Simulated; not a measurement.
# CsHgN3O6, PBE: a self-consistent calculation at fixed positions

Program: an electronic-structure code (development build), plane waves with its own PAW datasets. The cell is a slab in vacuum. It was generated, and needn't be a real material.

## Input

Lengths are in Å, energies in eV and positions fractional. Keys for the starting density, mixing and convergence are left out.

```yaml
crystal:
  lattice:
    - [5.432663, 0.0, 0.0]
    - [-0.088164, 5.443051, 0.0]
    - [0.0, 0.0, 22.06916095]
  atoms:
    - { symbol: Cs, position: [0.018014, 0.992984, 0.53234987] }
    - { symbol: Hg, position: [0.500296, 0.513915, 0.40507364] }
    - { symbol: "N", position: [0.973348, 0.493358, 0.40786087] }
    - { symbol: "N", position: [0.489092, 0.019267, 0.40596756] }
    - { symbol: "N", position: [0.530173, 0.50512, 0.53127079] }
    - { symbol: O, position: [0.008429, 0.247333, 0.40716046] }
    - { symbol: O, position: [0.98812, 0.748527, 0.40871837] }
    - { symbol: O, position: [0.512741, 0.986927, 0.59492636] }
    - { symbol: O, position: [0.509576, 0.995224, 0.47488115] }
    - { symbol: O, position: [0.246987, 0.488044, 0.52880228] }
    - { symbol: O, position: [0.762415, 0.51231, 0.53245762] }
kpoints:
  mp_grid: { grid: [4, 4, 1], shift: [0.0, 0.5, 0.0] }
magnetization:
  spin_polarized: false
scf:
  occupations: { method: fermi_dirac }
hamiltonian:
  pseudopotentials: { kind: paw }
  xc: pbe
basis:
  ecutwfc: 420
efield:
  axis: 3
  dipole_correction: true
```

## Result

- Free energy: -24015.9614 eV per cell, -2183.2692 eV per atom (its zero depends on the PAW datasets)
- Energy extrapolated to zero smearing: -24015.6634 eV per cell
- Valence electrons: 80
- k-points at the start of the run: 8
- Spin: not polarised

Electrons near each atom are the smooth valence density's integral over a sphere (radii in Å: Cs 1.40, Hg 1.40, N 1.02, O 0.95). The spheres may overlap, only waves up to 11 Å⁻¹ are summed, and the values aren't ionic charges.

| Atom | Electrons |
|---|---|
| Cs 1 | 6.70 |
| Hg 2 | 18.42 |
| N 3 | 5.19 |
| N 4 | 4.40 |
| N 5 | 5.15 |
| O 6 | 5.58 |
| O 7 | 5.54 |
| O 8 | 5.21 |
| O 9 | 5.43 |
| O 10 | 5.37 |
| O 11 | 5.76 |

Long-wave Fourier components of the smooth valence density, as the integral over the cell of the density times exp(-iG·r), in electrons:

| h k l | d, Å | Re | Im |
|---|---|---|---|
| 0 0 1 | 22.069 | -70.6 | -15.6 |
| 0 0 2 | 11.035 | 46.0 | 24.3 |
| 0 0 3 | 7.356 | -15.4 | -22.2 |
| 0 0 4 | 5.517 | -10.4 | 10.3 |
| 0 1 0 | 5.443 | -14.5 | 1.84 |
| 1 0 0 | 5.432 | -15.0 | 1.31 |
| 0 1 1 | 5.285 | 12.5 | 8.28 |
| 0 1 -1 | 5.285 | 12.4 | -11.5 |
| 1 0 1 | 5.274 | 12.7 | 0.86 |
| 1 0 -1 | 5.274 | 12.7 | -3.10 |
| 0 1 2 | 4.881 | -7.35 | -14.1 |
| 0 1 -2 | 4.881 | -7.10 | 16.2 |
| 1 0 2 | 4.873 | -6.85 | -2.72 |
| 1 0 -2 | 4.873 | -6.86 | 3.93 |

This state isn't known to be the ground state.
